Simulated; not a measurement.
# SnNiTi, PBE with spin-orbit coupling: a self-consistent calculation at fixed positions

Program: an electronic-structure code (development build), plane waves with its own PAW datasets. The cell is a known structure type with other elements put in, at an estimated volume. It was generated, and needn't be a real material.

## Input

Lengths are in Å, energies in eV and positions fractional. Keys for the starting density, mixing and convergence are left out.

```yaml
crystal:
  lattice:
    - [0.0, 2.9681401, 2.9681401]
    - [2.9681401, 0.0, 2.9681401]
    - [2.9681401, 2.9681401, 0.0]
  atoms:
    - { symbol: Sn, position: [0.25, 0.25, 0.25] }
    - { symbol: Ni, position: [0.5, 0.5, 0.5], spin: 2, spin_axis: [0.70711, 0.70711, 0.0] }
    - { symbol: Ti, position: [0.0, 0.0, 0.0], spin: 1, spin_axis: [0.70711, 0.70711, 0.0] }
kpoints:
  mp_grid: { grid: [5, 5, 5], shift: [0.0, 0.0, 0.0] }
magnetization:
  noncollinear: true
  spin_orbit: true
scf:
  occupations: { method: fermi_dirac }
hamiltonian:
  pseudopotentials: { kind: paw_fr }
  xc: pbe
basis:
  ecutwfc: 420
```

## Result

- Free energy: -14365.5599 eV per cell, -4788.5200 eV per atom (its zero depends on the PAW datasets)
- Energy extrapolated to zero smearing: -14365.5271 eV per cell
- Valence electrons: 44
- k-points at the start of the run: 45
- Spin: spinor wavefunctions, with every site's spin moment under 0.01 μB

Electrons near each atom are the smooth valence density's integral over a sphere (radii in Å: Sn 1.40, Ni 1.38, Ti 1.40). The spheres may overlap, only waves up to 11 Å⁻¹ are summed, and the values aren't ionic charges.

| Atom | Electrons |
|---|---|
| Sn 1 | 12.89 |
| Ni 2 | 17.79 |
| Ti 3 | 10.97 |

Long-wave Fourier components of the smooth valence density, as its integral over the cell times exp(-iG·r), in electrons:

| h k l | d, Å | Re | Im |
|---|---|---|---|
| 0 1 0 | 3.427 | -6.45 | -9.07 |
| 1 0 0 | 3.427 | -6.45 | -9.07 |
| 1 1 1 | 3.427 | -6.45 | 9.07 |
| 0 0 1 | 3.427 | -6.45 | -9.07 |
| 0 1 1 | 2.968 | 12.6 | 0.00 |
| 1 0 1 | 2.968 | 12.6 | 0.00 |
| 1 1 0 | 2.968 | 12.6 | 0.00 |
| 0 1 -1 | 2.099 | 21.5 | 0.00 |
| 1 0 -1 | 2.099 | 21.5 | 0.00 |
| 1 1 2 | 2.099 | 21.5 | 0.00 |
| 1 2 1 | 2.099 | 21.5 | 0.00 |
| 1 -1 0 | 2.099 | 21.5 | 0.00 |
| 2 1 1 | 2.099 | 21.5 | 0.00 |
| 2 2 1 | 1.790 | -5.29 | -4.35 |

This state isn't known to be the ground state.
